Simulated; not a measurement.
# Lu2H4, PBE: a self-consistent calculation at fixed positions

Program: an electronic-structure code (development build), plane waves with its own PAW datasets. The cell is strained, with displaced atoms. It was generated, and needn't be a real material.

## Input

Lengths are in Å, energies in eV and positions fractional. Keys for the starting density, mixing and convergence are left out.

```yaml
crystal:
  lattice:
    - [-5.270475, 2.481022, 2.595433]
    - [2.591258, -0.064253, 2.571728]
    - [2.559665, 2.362536, -0.03266]
  atoms:
    - { symbol: Lu, position: [0.996302, 0.865537, 0.023143] }
    - { symbol: Lu, position: [0.490591, 0.467988, 0.488311] }
    - { symbol: H, position: [0.132086, 0.43929, 0.359285] }
    - { symbol: H, position: [0.642264, 0.915052, 0.835717] }
    - { symbol: H, position: [0.32556, 0.089809, 0.097163] }
    - { symbol: H, position: [0.858525, 0.704875, 0.565794] }
kpoints:
  mp_grid: { grid: [3, 6, 6], shift: [0.5, 0.5, 0.5] }
magnetization:
  spin_polarized: false
scf:
  occupations: { method: fermi_dirac }
  lower_state_search: "off"
hamiltonian:
  pseudopotentials: { kind: paw }
  xc: pbe
basis:
  ecutwfc: 420
```

## Result

- Free energy: -29530.5898 eV per cell, -4921.7650 eV per atom (its zero depends on the PAW datasets)
- Energy extrapolated to zero smearing: -29530.5681 eV per cell
- Valence electrons: 54
- k-points at the start of the run: 54
- Spin: not polarised

Electrons near each atom are the smooth valence density's integral over a sphere (radii in Å: Lu 1.40, H 0.66). The spheres may overlap, only waves up to 11 Å⁻¹ are summed, and the values aren't ionic charges.

| Atom | Electrons |
|---|---|
| Lu 1 | 23.20 |
| Lu 2 | 22.89 |
| H 3 | 0.77 |
| H 4 | 0.68 |
| H 5 | 0.70 |
| H 6 | 0.75 |

Long-wave Fourier components of the smooth valence density, as its integral over the cell times exp(-iG·r), in electrons:

| h k l | d, Å | Re | Im |
|---|---|---|---|
| 1 0 0 | 5.901 | 0.27 | -0.87 |
| 0 1 0 | 3.114 | -5.19 | 10.1 |
| 1 -1 -1 | 3.068 | -3.37 | -7.56 |
| 1 -1 0 | 2.960 | 28.5 | -14.8 |
| 2 0 0 | 2.950 | 33.0 | 2.66 |
| 0 0 1 | 2.927 | -0.29 | -3.77 |
| 1 0 -1 | 2.908 | 33.7 | 2.56 |
| 0 1 1 | 2.858 | 29.2 | 15.3 |
| 2 -1 -1 | 2.604 | 25.4 | -12.4 |
| 1 1 0 | 2.586 | 22.8 | 16.5 |
| 1 0 1 | 2.407 | 27.1 | -0.55 |
| 2 0 -1 | 2.375 | -0.46 | 1.98 |
| 2 -1 0 | 2.341 | -4.36 | -8.85 |
| 1 1 1 | 2.259 | -2.77 | 4.18 |

This state isn't known to be the ground state.
